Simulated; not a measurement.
# Cs4Sn4Mn2, a composed functional: a self-consistent calculation at fixed positions

Program: an electronic-structure code (development build), plane waves with its own PAW datasets. The cell is a known structure type with other elements put in, at an estimated volume. It was generated, and needn't be a real material.

## Input

Lengths are in Å, energies in eV and positions fractional. Keys for the starting density, mixing and convergence are left out.

```yaml
crystal:
  lattice:
    - [0.0, 0.0, 7.029981]
    - [7.841398, 0.0, 0.0]
    - [3.920699, 7.482956, -3.51499]
  atoms:
    - { symbol: Cs, position: [0.14641, 0.18569, 0.29282] }
    - { symbol: Cs, position: [0.85359, 0.81431, 0.70718] }
    - { symbol: Cs, position: [0.35359, 0.47851, 0.70718] }
    - { symbol: Cs, position: [0.64641, 0.52149, 0.29282] }
    - { symbol: Sn, position: [0.89905, 0.28505, 0.7981] }
    - { symbol: Sn, position: [0.10095, 0.71495, 0.2019] }
    - { symbol: Sn, position: [0.60095, 0.08315, 0.2019] }
    - { symbol: Sn, position: [0.39905, 0.91685, 0.7981] }
    - { symbol: Mn, position: [0.25, 0.0, 0.0] }
    - { symbol: Mn, position: [0.75, 0.0, 0.0] }
kpoints:
  mp_grid: { grid: [2, 2, 1], shift: [0, 0, 0] }
magnetization:
  spin_polarized: false
scf:
  occupations: { method: gaussian, width: 0.0638 }
hamiltonian:
  pseudopotentials: { kind: paw }
  xc:
    exchange: hjs_pbesol
    correlation: pbesol
    exx: { coeff: 0.242, omega: 0.229 }
basis:
  ecutwfc: 420
```

## Result

The hybrid ran on the mesh above. Its free energy and density were then corrected to a 3×3×3 mesh, by adding the change that a PBEsol run showed between the two meshes.

- Free energy: -54088.2796 eV per cell, -5408.8280 eV per atom (its zero depends on the PAW datasets)
- Valence electrons: 122
- k-points at the start of the run: 4
- Spin: not polarised

Electrons near each atom are the smooth valence density's integral over a sphere (radii in Å: Cs 1.40, Sn 1.40, Mn 1.40). The spheres may overlap, only waves up to 11 Å⁻¹ are summed, and the values aren't ionic charges.

| Atom | Electrons |
|---|---|
| Cs 1 | 6.69 |
| Cs 2 | 6.69 |
| Cs 3 | 6.69 |
| Cs 4 | 6.69 |
| Sn 5 | 12.21 |
| Sn 6 | 12.21 |
| Sn 7 | 12.21 |
| Sn 8 | 12.21 |
| Mn 9 | 14.18 |
| Mn 10 | 14.18 |

Long-wave Fourier components of the smooth valence density, as its integral over the cell times exp(-iG·r), in electrons:

| h k l | d, Å | Re | Im |
|---|---|---|---|
| 0 0 1 | 7.483 | 35.6 | 0.00 |
| 0 1 0 | 6.946 | 35.6 | 0.00 |
| 0 1 1 | 6.946 | 35.7 | 0.00 |
| 1 0 0 | 6.363 | 0.03 | 0.00 |
| 1 0 -1 | 6.363 | 0.03 | 0.00 |
| 1 1 1 | 4.289 | 19.8 | 0.00 |
| 1 -1 0 | 4.289 | -19.6 | 0.00 |
| 1 1 -1 | 4.289 | -19.7 | 0.00 |
| 1 -1 -2 | 4.289 | 19.8 | 0.00 |
| 0 1 2 | 4.209 | 28.2 | 0.00 |
| 0 1 -1 | 4.209 | 28.0 | 0.00 |
| 0 2 1 | 3.921 | -12.5 | 0.00 |
| 0 0 2 | 3.741 | -23.4 | 0.00 |
| 2 0 -1 | 3.515 | 30.0 | 0.00 |

This state isn't known to be the ground state.
